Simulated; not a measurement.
# Cs4Ge2S8, PBEsol: a self-consistent calculation at fixed positions

Program: an electronic-structure code (development build), plane waves with its own PAW datasets. The cell is strained, with displaced atoms. It was generated, and needn't be a real material.

## Input

Lengths are in Å, energies in eV and positions fractional. Keys for the starting density, mixing and convergence are left out.

```yaml
crystal:
  lattice:
    - [-0.019331, 7.103267, 0.09163]
    - [7.512077, -3.570955, 0.044174]
    - [-2.24572, 3.453997, -7.827505]
  atoms:
    - { symbol: Cs, position: [0.162926, 0.042041, 0.710418] }
    - { symbol: Cs, position: [0.843233, 0.959705, 0.277635] }
    - { symbol: Cs, position: [0.415382, 0.67608, 0.841317] }
    - { symbol: Cs, position: [0.596152, 0.334099, 0.159227] }
    - { symbol: Ge, position: [0.169642, 0.621083, 0.313001] }
    - { symbol: Ge, position: [0.831966, 0.361656, 0.693145] }
    - { symbol: S, position: [0.312544, 0.89689, 0.267337] }
    - { symbol: S, position: [0.701108, 0.092583, 0.722656] }
    - { symbol: S, position: [0.127935, 0.352516, 0.11916] }
    - { symbol: S, position: [0.874594, 0.642763, 0.889709] }
    - { symbol: S, position: [0.29607, 0.63451, 0.467487] }
    - { symbol: S, position: [0.157675, 0.371327, 0.53437] }
    - { symbol: S, position: [0.670264, 0.367074, 0.536981] }
    - { symbol: S, position: [0.815986, 0.623201, 0.463761] }
kpoints:
  mp_grid: { grid: [3, 3, 3], shift: [0.5, 0.5, 0.5] }
magnetization:
  spin_polarized: false
scf:
  occupations: { method: fermi_dirac }
  lower_state_search: "off"
hamiltonian:
  pseudopotentials: { kind: paw }
  xc: pbesol
basis:
  ecutwfc: 420
```

## Result

- Free energy: -37938.6978 eV per cell, -2709.9070 eV per atom (its zero depends on the PAW datasets)
- Energy extrapolated to zero smearing: -37938.6973 eV per cell
- Valence electrons: 112
- k-points at the start of the run: 14
- Spin: not polarised

Electrons near each atom are the smooth valence density's integral over a sphere (radii in Å: Cs 1.40, Ge 1.40, S 1.32). The spheres may overlap, only waves up to 11 Å⁻¹ are summed, and the values aren't ionic charges.

| Atom | Electrons |
|---|---|
| Cs 1 | 6.69 |
| Cs 2 | 6.70 |
| Cs 3 | 6.70 |
| Cs 4 | 6.70 |
| Ge 5 | 13.97 |
| Ge 6 | 13.67 |
| S 7 | 5.28 |
| S 8 | 5.37 |
| S 9 | 5.33 |
| S 10 | 5.27 |
| S 11 | 5.80 |
| S 12 | 5.37 |
| S 13 | 5.46 |
| S 14 | 5.33 |

Long-wave Fourier components of the smooth valence density, as its integral over the cell times exp(-iG·r), in electrons:

| h k l | d, Å | Re | Im |
|---|---|---|---|
| 0 0 1 | 7.844 | -18.7 | -0.16 |
| 0 1 0 | 7.192 | -22.7 | -0.69 |
| 0 1 -1 | 6.264 | -6.50 | -0.56 |
| 1 0 0 | 6.205 | 12.7 | 0.32 |
| 1 -1 1 | 6.151 | 13.9 | -0.80 |
| 1 -1 0 | 5.722 | -23.3 | 1.55 |
| 1 0 1 | 5.593 | -24.2 | 0.73 |
| 0 1 1 | 4.679 | 20.1 | 1.54 |
| 1 0 -1 | 4.365 | 11.1 | 0.77 |
| 1 -1 2 | 4.271 | 8.84 | -2.61 |
| 1 -2 1 | 4.098 | 8.13 | -0.25 |
| 1 1 0 | 4.080 | 12.0 | -0.40 |
| 0 1 -2 | 3.948 | 19.7 | 2.78 |
| 0 0 2 | 3.922 | -21.0 | -0.60 |

This state isn't known to be the ground state.
